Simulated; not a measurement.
# Cl4Rb2Mn, PBEsol with spin-orbit coupling: a self-consistent calculation at fixed positions

Program: an electronic-structure code (development build), plane waves with its own PAW datasets. The cell matches entry 2106322 of the Crystallography Open Database, at 0.973 times its volume per atom.

## Input

Lengths are in Å, energies in eV and positions fractional. Keys for the starting density, mixing and convergence are left out.

```yaml
crystal:
  lattice:
    - [-2.50218433, 2.50218433, 7.99708023]
    - [2.50218433, -2.50218433, 7.99708023]
    - [2.50218433, 2.50218433, -7.99708023]
  atoms:
    - { symbol: Cl, position: [0.1546, 0.1546, 0.0] }
    - { symbol: Cl, position: [0.8454, 0.8454, 0.0] }
    - { symbol: Rb, position: [0.3551, 0.3551, 0.0] }
    - { symbol: Rb, position: [0.6449, 0.6449, 0.0] }
    - { symbol: Cl, position: [0.5, 0.0, 0.5] }
    - { symbol: Cl, position: [0.0, 0.5, 0.5] }
    - { symbol: Mn, position: [0.0, 0.0, 0.0], spin: 4.5, spin_axis: [0.27301, 0.8652, 0.42059] }
kpoints:
  mp_grid: { grid: [4, 4, 5], shift: [0.5, 0.5, 0.0] }
magnetization:
  noncollinear: true
  spin_orbit: true
scf:
  occupations: { method: fermi_dirac }
hamiltonian:
  pseudopotentials: { kind: paw_fr }
  xc: pbesol
basis:
  ecutwfc: 420
```

## Result

- Free energy: -14558.1827 eV per cell, -2079.7404 eV per atom (its zero depends on the PAW datasets)
- Energy extrapolated to zero smearing: -14558.1824 eV per cell
- Valence electrons: 61
- k-points at the start of the run: 40
- Spin: spinor wavefunctions
- Total spin moment of the cell: about (1.4, 4.3, 2.1) μB

Electrons near each atom are the smooth valence density's integral over a sphere (radii in Å: Cl 1.28, Rb 1.40, Mn 1.40). The spheres may overlap, only waves up to 11 Å⁻¹ are summed, and the values aren't ionic charges. The spin moments are the program's own, under a smooth weight round each atom that overlaps its neighbours', so an atom can show some of a neighbour's spin and they needn't add up to the total.

| Atom | Electrons | Spin moment (x, y, z), μB |
|---|---|---|
| Cl 1 | 6.22 | 0.02, 0.06, 0.03 |
| Cl 2 | 6.22 | 0.02, 0.06, 0.03 |
| Rb 3 | 7.44 | 0.00, 0.00, 0.00 |
| Rb 4 | 7.44 | 0.00, 0.00, 0.00 |
| Cl 5 | 6.25 | 0.03, 0.10, 0.05 |
| Cl 6 | 6.25 | 0.03, 0.10, 0.05 |
| Mn 7 | 14.00 | 1.13, 3.59, 1.75 |

Long-wave Fourier components of the smooth valence density, as its integral over the cell times exp(-iG·r), in electrons:

| h k l | d, Å | Re | Im |
|---|---|---|---|
| 1 1 -1 | 7.997 | 18.3 | 0.00 |
| 0 1 0 | 4.776 | 10.9 | 0.00 |
| 0 1 -1 | 4.776 | 10.9 | 0.00 |
| 1 0 0 | 4.776 | 10.9 | 0.00 |
| 1 0 -1 | 4.776 | 10.9 | 0.00 |
| 2 2 -2 | 3.998 | 4.39 | 0.00 |
| 1 2 -2 | 3.649 | 12.1 | 0.00 |
| 1 2 -1 | 3.649 | 12.1 | 0.00 |
| 2 1 -2 | 3.649 | 12.1 | 0.00 |
| 2 1 -1 | 3.649 | 12.1 | 0.00 |
| 0 0 1 | 3.539 | 21.3 | 0.00 |
| 1 -1 0 | 3.539 | 21.3 | 0.00 |
| 0 2 -1 | 3.236 | -2.22 | 0.00 |
| 1 1 0 | 3.236 | -2.22 | 0.00 |

This state isn't known to be the ground state.
